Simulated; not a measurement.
# F12Bi4P, PBEsol: a self-consistent calculation at fixed positions

Program: an electronic-structure code (development build), plane waves with its own PAW datasets. The cell is a crystal's, with a point defect. It was generated, and needn't be a real material.

## Input

Lengths are in Å, energies in eV and positions fractional. Keys for the starting density, mixing and convergence are left out.

```yaml
crystal:
  lattice:
    - [-6.212337, 0.043479, 0.079558]
    - [-0.079558, -0.013136, 6.079033]
    - [3.102469, 6.001861, -3.092431]
  atoms:
    - { symbol: F, position: [0.839439, 0.357685, 0.249543] }
    - { symbol: F, position: [0.374948, 0.863942, 0.248432] }
    - { symbol: F, position: [0.594831, 0.605942, 0.716221] }
    - { symbol: F, position: [0.13329, 0.154254, 0.754018] }
    - { symbol: F, position: [0.62158, 0.116904, 0.743862] }
    - { symbol: F, position: [0.137422, 0.63274, 0.758553] }
    - { symbol: F, position: [0.891589, 0.903285, 0.291924] }
    - { symbol: F, position: [0.3698, 0.378521, 0.237827] }
    - { symbol: Bi, position: [0.000463, 0.997504, 0.995457] }
    - { symbol: Bi, position: [0.479194, 0.496585, 0.994607] }
    - { symbol: Bi, position: [0.758662, 0.267379, 0.493932] }
    - { symbol: Bi, position: [0.213892, 0.717084, 0.455431] }
    - { symbol: F, position: [0.740793, 0.738454, 0.506003] }
    - { symbol: F, position: [0.238794, 0.243307, 0.474333] }
    - { symbol: F, position: [0.00232, 0.533389, 0.005209] }
    - { symbol: F, position: [0.499137, 0.001277, 0.000849] }
    - { symbol: P, position: [0.380104, 0.778177, 0.860023] }
kpoints:
  mp_grid: { grid: [3, 4, 3], shift: [0.0, 0.0, 0.5] }
magnetization:
  spin_polarized: false
scf:
  occupations: { method: fermi_dirac }
  lower_state_search: "off"
hamiltonian:
  pseudopotentials: { kind: paw }
  xc: pbesol
basis:
  ecutwfc: 420
```

## Result

- Free energy: -59303.5709 eV per cell, -3488.4453 eV per atom (its zero depends on the PAW datasets)
- Energy extrapolated to zero smearing: -59303.5159 eV per cell
- Valence electrons: 149
- k-points at the start of the run: 19
- Spin: not polarised

Electrons near each atom are the smooth valence density's integral over a sphere (radii in Å: F 0.96, Bi 1.40, P 1.39). The spheres may overlap, only waves up to 11 Å⁻¹ are summed, and the values aren't ionic charges.

| Atom | Electrons |
|---|---|
| F 1 | 6.65 |
| F 2 | 6.62 |
| F 3 | 6.67 |
| F 4 | 6.62 |
| F 5 | 6.60 |
| F 6 | 6.96 |
| F 7 | 6.64 |
| F 8 | 6.64 |
| Bi 9 | 12.35 |
| Bi 10 | 12.70 |
| Bi 11 | 12.29 |
| Bi 12 | 12.47 |
| F 13 | 6.60 |
| F 14 | 6.61 |
| F 15 | 6.61 |
| F 16 | 7.08 |
| P 17 | 10.29 |

Long-wave Fourier components of the smooth valence density, as its integral over the cell times exp(-iG·r), in electrons:

| h k l | d, Å | Re | Im |
|---|---|---|---|
| 0 0 1 | 6.016 | 0.51 | -1.27 |
| 1 0 0 | 5.551 | -1.17 | -5.24 |
| 1 0 -1 | 5.487 | -4.32 | -2.85 |
| 0 1 -1 | 5.435 | 4.20 | 2.18 |
| 0 1 0 | 5.415 | -3.38 | 2.64 |
| 1 1 -1 | 4.401 | -0.64 | 4.05 |
| 1 -1 0 | 4.288 | -1.86 | 2.80 |
| 1 1 0 | 3.564 | 17.9 | 2.14 |
| 1 1 -2 | 3.541 | 10.4 | -2.86 |
| 1 -1 1 | 3.514 | 6.50 | 2.38 |
| 1 -1 -1 | 3.471 | 10.7 | -0.65 |
| 1 0 1 | 3.392 | -3.75 | -8.11 |
| 0 1 -2 | 3.355 | 2.01 | -1.83 |
| 1 0 -2 | 3.348 | -2.65 | -2.51 |

This state isn't known to be the ground state.
